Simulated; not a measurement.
# CrCaF6, r2SCAN: a self-consistent calculation at fixed positions

Program: an electronic-structure code (development build), plane waves with its own PAW datasets. The cell matches entry 1525280 of the Crystallography Open Database, at 0.985 times its volume per atom.

## Input

Lengths are in Å, energies in eV and positions fractional. Keys for the starting density, mixing and convergence are left out.

```yaml
crystal:
  lattice:
    - [2.65468745, 1.532684, 4.69413018]
    - [-2.65468745, 1.532684, 4.69413018]
    - [0.0, -3.06536799, 4.69413018]
  atoms:
    - { symbol: Cr, position: [0.0, 0.0, 0.0] }
    - { symbol: Ca, position: [0.5, 0.5, 0.5] }
    - { symbol: F, position: [0.22, 0.63, 0.925] }
    - { symbol: F, position: [0.925, 0.22, 0.63] }
    - { symbol: F, position: [0.63, 0.925, 0.22] }
    - { symbol: F, position: [0.78, 0.37, 0.075] }
    - { symbol: F, position: [0.075, 0.78, 0.37] }
    - { symbol: F, position: [0.37, 0.075, 0.78] }
kpoints:
  mp_grid: { grid: [4, 4, 4], shift: [0.0, 0.0, 0.0] }
magnetization:
  spin_polarized: true
scf:
  occupations: { method: methfessel_paxton, width: 0.0754 }
hamiltonian:
  pseudopotentials: { kind: paw }
  xc: r2scan
basis:
  ecutwfc: 500
```

## Result

- Free energy: -10071.8128 eV per cell, -1258.9766 eV per atom (its zero depends on the PAW datasets)
- Energy extrapolated to zero smearing: -10071.8128 eV per cell
- Valence electrons: 66
- k-points at the start of the run: 14
- Spin: collinear
- Total spin moment of the cell: about 2.0 μB

Electrons near each atom are the smooth valence density's integral over a sphere (radii in Å: Cr 1.40, Ca 1.40, F 0.96). The spheres may overlap, only waves up to 11 Å⁻¹ are summed, and the values aren't ionic charges. The spin moments are the program's own, from other spheres that don't overlap.

| Atom | Electrons | Spin moment, μB |
|---|---|---|
| Cr 1 | 14.32 | 1.70 |
| Ca 2 | 8.47 | 0.00 |
| F 3 | 6.72 | 0.00 |
| F 4 | 6.72 | 0.00 |
| F 5 | 6.72 | 0.00 |
| F 6 | 6.72 | 0.00 |
| F 7 | 6.72 | 0.00 |
| F 8 | 6.72 | 0.00 |

Long-wave Fourier components of the smooth valence density, as its integral over the cell times exp(-iG·r), in electrons:

| h k l | d, Å | Re | Im |
|---|---|---|---|
| 1 1 1 | 4.694 | 9.86 | 0.00 |
| 0 1 0 | 4.371 | 8.74 | 0.00 |
| 1 0 0 | 4.371 | 8.74 | 0.00 |
| 0 0 1 | 4.371 | 8.74 | 0.00 |
| 0 1 1 | 3.850 | 20.1 | 0.00 |
| 1 0 1 | 3.850 | 20.1 | 0.00 |
| 1 1 0 | 3.850 | 20.1 | 0.00 |
| 1 1 2 | 2.795 | 12.5 | 0.00 |
| 1 2 1 | 2.795 | 12.5 | 0.00 |
| 2 1 1 | 2.795 | 12.5 | 0.00 |
| 0 1 -1 | 2.655 | -0.92 | 0.00 |
| 1 0 -1 | 2.655 | -0.92 | 0.00 |
| 1 -1 0 | 2.655 | -0.92 | 0.00 |
| 1 2 2 | 2.402 | 0.21 | 0.00 |

This state isn't known to be the ground state.
